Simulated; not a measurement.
# N4H9MnCl2, revPBE: a self-consistent calculation at fixed positions

Program: an electronic-structure code (development build), plane waves with its own PAW datasets. The cell is a crystal's, with a point defect. It was generated, and needn't be a real material.

## Input

Lengths are in Å, energies in eV and positions fractional. Keys for the starting density, mixing and convergence are left out.

```yaml
crystal:
  lattice:
    - [4.622098, 4.037672, -0.016979]
    - [4.606552, -4.020049, 0.020345]
    - [1.163686, 0.021488, -4.220968]
  atoms:
    - { symbol: "N", position: [0.246724, 0.859011, 0.60362] }
    - { symbol: "N", position: [0.154217, 0.746276, 0.40032] }
    - { symbol: "N", position: [0.752889, 0.164198, 0.384442] }
    - { symbol: "N", position: [0.855317, 0.250756, 0.606471] }
    - { symbol: H, position: [0.338266, 0.981165, 0.472393] }
    - { symbol: H, position: [0.011284, 0.659261, 0.516764] }
    - { symbol: H, position: [0.682768, 0.014053, 0.50978] }
    - { symbol: H, position: [0.996159, 0.338261, 0.474026] }
    - { symbol: Mn, position: [0.997545, 0.99929, 0.001144] }
    - { symbol: Cl, position: [0.295128, 0.290845, 0.001527] }
    - { symbol: Cl, position: [0.721609, 0.711837, 0.98699] }
    - { symbol: H, position: [0.366697, 0.723938, 0.704997] }
    - { symbol: H, position: [0.260991, 0.6289, 0.296827] }
    - { symbol: H, position: [0.627452, 0.280845, 0.27918] }
    - { symbol: H, position: [0.735207, 0.372299, 0.686986] }
    - { symbol: H, position: [0.472728, 0.514542, 0.528267] }
kpoints:
  mp_grid: { grid: [3, 3, 4], shift: [0.0, 0.5, 0.5] }
magnetization:
  spin_polarized: false
scf:
  occupations: { method: cold, width: 0.0223 }
  lower_state_search: "off"
hamiltonian:
  pseudopotentials: { kind: paw }
  xc: revpbe
basis:
  ecutwfc: 420
```

## Result

- Free energy: -7749.8589 eV per cell, -484.3662 eV per atom (its zero depends on the PAW datasets)
- Energy extrapolated to zero smearing: -7749.8594 eV per cell
- Valence electrons: 58
- k-points at the start of the run: 18
- Spin: not polarised

Electrons near each atom are the smooth valence density's integral over a sphere (radii in Å: N 1.02, H 0.66, Mn 1.40, Cl 1.28). The spheres may overlap, only waves up to 11 Å⁻¹ are summed, and the values aren't ionic charges.

| Atom | Electrons |
|---|---|
| N 1 | 5.36 |
| N 2 | 5.39 |
| N 3 | 5.32 |
| N 4 | 5.36 |
| H 5 | 0.98 |
| H 6 | 0.87 |
| H 7 | 0.87 |
| H 8 | 0.86 |
| Mn 9 | 13.99 |
| Cl 10 | 6.15 |
| Cl 11 | 6.16 |
| H 12 | 0.80 |
| H 13 | 0.97 |
| H 14 | 0.83 |
| H 15 | 0.94 |
| H 16 | 0.54 |

Long-wave Fourier components of the smooth valence density, as its integral over the cell times exp(-iG·r), in electrons:

| h k l | d, Å | Re | Im |
|---|---|---|---|
| 1 0 0 | 5.976 | 14.9 | 0.03 |
| 0 1 0 | 5.969 | 13.9 | -0.16 |
| 1 1 0 | 4.449 | 18.7 | 0.29 |
| 0 0 1 | 4.221 | 5.07 | 0.17 |
| 1 -1 0 | 4.029 | 6.23 | -0.25 |
| 1 0 1 | 3.795 | 6.54 | 0.69 |
| 0 1 1 | 3.764 | 6.41 | -0.16 |
| 1 1 1 | 3.572 | 0.58 | 0.60 |
| 0 1 -1 | 3.198 | 6.55 | 0.05 |
| 1 0 -1 | 3.182 | 5.59 | 0.77 |
| 2 0 0 | 2.988 | -4.61 | 1.31 |
| 0 2 0 | 2.984 | -4.55 | 0.29 |
| 1 -1 1 | 2.928 | 26.1 | 0.53 |
| 1 -1 -1 | 2.901 | 25.7 | -0.80 |

This state isn't known to be the ground state.
